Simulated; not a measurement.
# Pd3SnMn2Cr2O8, a composed functional +U: a self-consistent calculation at fixed positions

Program: an electronic-structure code (development build), plane waves with its own PAW datasets. The cell is a stack of two films. It was generated, and needn't be a real material.

## Input

Lengths are in Å, energies in eV and positions fractional. Keys for the starting density, mixing and convergence are left out.

```yaml
crystal:
  lattice:
    - [5.391189, 0.037472, 0.148514]
    - [-2.257444, 4.779238, -0.085496]
    - [0.252861, -0.042117, 8.849301]
  atoms:
    - { symbol: Pd, position: [0.31496, 0.062547, 0.13345], spin: 1.0 }
    - { symbol: Pd, position: [0.8124, 0.57951, 0.118181], spin: 1.0 }
    - { symbol: Sn, position: [0.357816, 0.568332, 0.122957] }
    - { symbol: Pd, position: [0.835351, 0.060034, 0.132196], spin: 1.0 }
    - { symbol: Mn, position: [0.284251, 0.20706, 0.874893], spin: 4.5 }
    - { symbol: Mn, position: [0.285824, 0.174069, 0.525352], spin: 4.5 }
    - { symbol: Cr, position: [0.657829, 0.802771, 0.704808], spin: 3.0 }
    - { symbol: Cr, position: [0.950554, 0.534876, 0.346853], spin: 3.0 }
    - { symbol: O, position: [0.563427, 0.946863, 0.838167] }
    - { symbol: O, position: [0.062247, 0.453439, 0.506257] }
    - { symbol: O, position: [0.042609, 0.435046, 0.884387] }
    - { symbol: O, position: [0.533631, 0.935803, 0.578324] }
    - { symbol: O, position: [0.982771, 0.962975, 0.702965] }
    - { symbol: O, position: [0.587764, 0.437461, 0.360216] }
    - { symbol: O, position: [0.036602, 0.878877, 0.370188] }
    - { symbol: O, position: [0.530525, 0.464657, 0.680441] }
kpoints:
  mp_grid: { grid: [4, 4, 2], shift: [0.5, 0.0, 0.0] }
magnetization:
  spin_polarized: true
scf:
  occupations: { method: fermi_dirac }
  lower_state_search: full
hamiltonian:
  pseudopotentials: { kind: paw }
  xc:
    exchange: { pbe: { weight: 1.0, kappa: 0.997, mu: 0.2149 } }
    correlation: pbesol
  hubbard:
    projectors: atomic
    sites:
      - { species: Cr, l: d, u_eff: 2.99 }
      - { species: Mn, l: d, u_eff: 1.27 }
basis:
  ecutwfc: 420
```

## Result

- Free energy: -46084.0535 eV per cell, -2880.2533 eV per atom (its zero depends on the PAW datasets)
- Energy extrapolated to zero smearing: -46083.9545 eV per cell
- Valence electrons: 174
- k-points at the start of the run: 16
- Spin: collinear
- Total spin moment of the cell: about 1.6 μB

Electrons near each atom are the smooth valence density's integral over a sphere (radii in Å: Pd 1.40, Sn 1.40, Mn 1.40, Cr 1.40, O 0.95). The spheres may overlap, only waves up to 11 Å⁻¹ are summed, and the values aren't ionic charges. The spin moments are the program's own, from other spheres that don't overlap.

| Atom | Electrons | Spin moment, μB |
|---|---|---|
| Pd 1 | 17.40 | -0.10 |
| Pd 2 | 17.54 | 0.06 |
| Sn 3 | 12.41 | 0.01 |
| Pd 4 | 17.28 | -0.01 |
| Mn 5 | 14.03 | -3.82 |
| Mn 6 | 14.04 | 3.92 |
| Cr 7 | 17.50 | 0.06 |
| Cr 8 | 15.35 | 1.12 |
| O 9 | 5.76 | 0.00 |
| O 10 | 5.58 | -0.17 |
| O 11 | 5.37 | 0.22 |
| O 12 | 5.66 | 0.00 |
| O 13 | 5.81 | -0.01 |
| O 14 | 5.60 | -0.09 |
| O 15 | 5.67 | -0.10 |
| O 16 | 5.79 | -0.01 |

Long-wave Fourier components of the smooth valence density, as its integral over the cell times exp(-iG·r), in electrons:

| h k l | d, Å | Re | Im |
|---|---|---|---|
| 0 0 1 | 8.839 | 14.1 | -17.7 |
| 1 0 0 | 4.887 | 0.58 | -3.85 |
| 0 1 0 | 4.795 | 5.10 | -7.55 |
| 1 -1 0 | 4.494 | 23.1 | -13.1 |
| 0 0 2 | 4.419 | -5.60 | -32.5 |
| 1 0 1 | 4.364 | 3.41 | -18.3 |
| 0 1 -1 | 4.232 | 3.28 | -18.1 |
| 0 1 1 | 4.197 | 6.39 | 11.7 |
| 1 0 -1 | 4.194 | -7.29 | 21.4 |
| 1 -1 1 | 4.093 | -19.3 | 21.3 |
| 1 -1 -1 | 3.924 | 22.2 | -9.11 |
| 1 0 2 | 3.357 | 15.7 | -5.53 |
| 0 1 -2 | 3.266 | -13.5 | -0.54 |
| 1 -1 2 | 3.237 | 4.10 | -19.2 |

This state isn't known to be the ground state.
